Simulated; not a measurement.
# Ge2Gd2Ti, LDA: a self-consistent calculation at fixed positions

Program: an electronic-structure code (development build), plane waves with its own PAW datasets. The cell is a crystal's, with a point defect. It was generated, and needn't be a real material.

## Input

Lengths are in Å, energies in eV and positions fractional. Keys for the starting density, mixing and convergence are left out.

```yaml
crystal:
  lattice:
    - [-0.03351, 4.133452, -0.001795]
    - [4.070636, -0.03351, 0.000742]
    - [2.017158, 2.05337, -7.689837]
  atoms:
    - { symbol: Ge, position: [0.077797, 0.163517, 0.738657] }
    - { symbol: Ge, position: [0.819245, 0.852766, 0.263241] }
    - { symbol: Gd, position: [0.357825, 0.354421, 0.370031] }
    - { symbol: Gd, position: [0.647076, 0.699343, 0.620419] }
    - { symbol: Ti, position: [0.009935, 0.537, 0.974682] }
kpoints:
  mp_grid: { grid: [5, 5, 3], shift: [0.5, 0.0, 0.0] }
magnetization:
  spin_polarized: false
scf:
  occupations: { method: fermi_dirac }
  lower_state_search: "off"
hamiltonian:
  pseudopotentials: { kind: paw }
  xc: lda
basis:
  ecutwfc: 420
```

## Result

- Free energy: -29122.9146 eV per cell, -5824.5829 eV per atom (its zero depends on the PAW datasets)
- Energy extrapolated to zero smearing: -29122.0772 eV per cell
- Valence electrons: 76
- k-points at the start of the run: 38
- Spin: not polarised

Electrons near each atom are the smooth valence density's integral over a sphere (radii in Å: Ge 1.40, Gd 1.40, Ti 1.40). The spheres may overlap, only waves up to 11 Å⁻¹ are summed, and the values aren't ionic charges.

| Atom | Electrons |
|---|---|
| Ge 1 | 13.05 |
| Ge 2 | 13.06 |
| Gd 3 | 15.98 |
| Gd 4 | 15.96 |
| Ti 5 | 10.51 |

Long-wave Fourier components of the smooth valence density, as its integral over the cell times exp(-iG·r), in electrons:

| h k l | d, Å | Re | Im |
|---|---|---|---|
| 0 0 1 | 7.689 | -14.2 | 1.06 |
| 1 0 1 | 3.992 | 19.8 | 5.55 |
| 1 0 0 | 3.990 | 7.46 | 4.65 |
| 0 1 0 | 3.935 | -7.72 | 3.40 |
| 0 1 1 | 3.934 | 1.44 | 0.67 |
| 0 0 2 | 3.845 | -13.8 | 2.99 |
| 1 0 2 | 3.219 | 9.65 | -2.20 |
| 1 0 -1 | 3.216 | 14.6 | -7.83 |
| 0 1 -1 | 3.188 | -3.64 | -0.53 |
| 0 1 2 | 3.187 | -1.67 | -1.94 |
| 1 -1 0 | 2.924 | 30.5 | 8.77 |
| 1 1 1 | 2.877 | 29.7 | 2.99 |
| 1 -1 1 | 2.734 | -26.1 | -6.71 |
| 1 -1 -1 | 2.732 | -16.3 | -0.92 |

This state isn't known to be the ground state.
